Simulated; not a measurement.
# Sb2Be2Na2, r2SCAN: a self-consistent calculation at fixed positions

Program: an electronic-structure code (development build), plane waves with its own PAW datasets. The cell is strained, with displaced atoms. It was generated, and needn't be a real material.

## Input

Lengths are in Å, energies in eV and positions fractional. Keys for the starting density, mixing and convergence are left out.

```yaml
crystal:
  lattice:
    - [4.160458, -0.003352, -0.008614]
    - [-2.083132, 3.601221, 0.001476]
    - [-0.019373, -0.007352, 9.33836]
  atoms:
    - { symbol: Sb, position: [0.369885, 0.682713, 0.252763] }
    - { symbol: Sb, position: [0.674925, 0.327951, 0.754101] }
    - { symbol: Be, position: [0.393383, 0.667433, 0.742827] }
    - { symbol: Be, position: [0.697559, 0.357456, 0.246543] }
    - { symbol: Na, position: [0.069231, 0.040234, 0.006302] }
    - { symbol: Na, position: [0.004145, 0.017814, 0.502461] }
kpoints:
  mp_grid: { grid: [5, 5, 2], shift: [0.0, 0.0, 0.5] }
magnetization:
  spin_polarized: false
scf:
  occupations: { method: cold, width: 0.1458 }
  lower_state_search: "off"
hamiltonian:
  pseudopotentials: { kind: paw }
  xc: r2scan
basis:
  ecutwfc: 500
```

## Result

- Free energy: -16163.7119 eV per cell, -2693.9520 eV per atom (its zero depends on the PAW datasets)
- Energy extrapolated to zero smearing: -16163.7119 eV per cell
- Valence electrons: 52
- k-points at the start of the run: 25
- Spin: not polarised

Electrons near each atom are the smooth valence density's integral over a sphere (radii in Å: Sb 1.40, Be 1.31, Na 1.40). The spheres may overlap, only waves up to 11 Å⁻¹ are summed, and the values aren't ionic charges.

| Atom | Electrons |
|---|---|
| Sb 1 | 13.34 |
| Sb 2 | 13.35 |
| Be 3 | 1.85 |
| Be 4 | 1.82 |
| Na 5 | 8.21 |
| Na 6 | 8.21 |

Long-wave Fourier components of the smooth valence density, as the integral over the cell of the density times exp(-iG·r), in electrons:

| h k l | d, Å | Re | Im |
|---|---|---|---|
| 0 0 1 | 9.338 | 0.07 | -0.20 |
| 0 0 2 | 4.669 | -10.8 | 0.02 |
| 1 -1 0 | 3.605 | 3.67 | 0.50 |
| 1 0 0 | 3.600 | 0.95 | -1.27 |
| 0 1 0 | 3.599 | 3.97 | -2.21 |
| 1 -1 -1 | 3.366 | -15.9 | -0.53 |
| 1 0 -1 | 3.364 | 14.2 | -4.16 |
| 0 1 -1 | 3.360 | -16.6 | -0.71 |
| 1 -1 1 | 3.360 | 15.5 | -3.99 |
| 0 1 1 | 3.357 | 16.1 | -2.03 |
| 1 0 1 | 3.354 | -15.5 | -0.58 |
| 0 0 3 | 3.113 | -0.23 | -0.47 |
| 1 -1 -2 | 2.857 | 21.3 | -0.50 |
| 1 0 -2 | 2.857 | 23.0 | -3.38 |

This state isn't known to be the ground state.
